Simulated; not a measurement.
# Ru2I6, PBE: a self-consistent calculation at fixed positions

Program: an electronic-structure code (development build), plane waves with its own PAW datasets. The cell is a known structure type with other elements put in, then strained and with its atoms displaced. It was generated, and needn't be a real material.

## Input

Lengths are in Å, energies in eV and positions fractional. Keys for the starting density, mixing and convergence are left out.

```yaml
crystal:
  lattice:
    - [3.490197, 6.340138, 0.007873]
    - [-3.728884, 6.477944, 0.031679]
    - [-3.672114, 2.227109, 6.712893]
  atoms:
    - { symbol: Ru, position: [0.358328, 0.323933, 0.997897] }
    - { symbol: Ru, position: [0.6675, 0.726115, 0.926714] }
    - { symbol: I, position: [0.435935, 0.483448, 0.228614] }
    - { symbol: I, position: [0.051433, 0.203339, 0.249993] }
    - { symbol: I, position: [0.741212, 0.824546, 0.217215] }
    - { symbol: I, position: [0.548181, 0.522398, 0.802168] }
    - { symbol: I, position: [0.939178, 0.809338, 0.789458] }
    - { symbol: I, position: [0.227299, 0.176627, 0.767888] }
kpoints:
  mp_grid: { grid: [3, 4, 3], shift: [0.5, 0.5, 0.5] }
magnetization:
  spin_polarized: false
scf:
  occupations: { method: fermi_dirac }
  lower_state_search: "off"
hamiltonian:
  pseudopotentials: { kind: paw }
  xc: pbe
basis:
  ecutwfc: 420
```

## Result

- Free energy: -56833.3118 eV per cell, -7104.1640 eV per atom (its zero depends on the PAW datasets)
- Energy extrapolated to zero smearing: -56833.1561 eV per cell
- Valence electrons: 134
- k-points at the start of the run: 18
- Spin: not polarised

Electrons near each atom are the smooth valence density's integral over a sphere (radii in Å: Ru 1.40, I 1.40). The spheres may overlap, only waves up to 11 Å⁻¹ are summed, and the values aren't ionic charges.

| Atom | Electrons |
|---|---|
| Ru 1 | 14.85 |
| Ru 2 | 14.94 |
| I 3 | 15.00 |
| I 4 | 14.98 |
| I 5 | 15.01 |
| I 6 | 15.13 |
| I 7 | 15.11 |
| I 8 | 15.01 |

Long-wave Fourier components of the smooth valence density, as the integral over the cell of the density times exp(-iG·r), in electrons:

| h k l | d, Å | Re | Im |
|---|---|---|---|
| 0 0 1 | 6.694 | 42.3 | 5.45 |
| 0 1 1 | 6.105 | -22.1 | 5.58 |
| 1 1 0 | 6.092 | -16.7 | 2.44 |
| 1 0 0 | 5.909 | -14.2 | 0.74 |
| 1 1 1 | 5.415 | -11.4 | 3.84 |
| 0 1 0 | 5.370 | -14.1 | 1.24 |
| 1 0 -1 | 5.274 | -20.6 | 4.13 |
| 0 1 2 | 3.965 | -11.7 | -5.82 |
| 1 1 -1 | 3.940 | -12.9 | 9.69 |
| 1 0 1 | 3.894 | -11.7 | 1.95 |
| 1 2 1 | 3.737 | -21.2 | -2.67 |
| 2 1 0 | 3.616 | -14.9 | -10.8 |
| 1 -1 -1 | 3.608 | 0.17 | -6.98 |
| 1 1 2 | 3.412 | -0.76 | 6.43 |

This state isn't known to be the ground state.
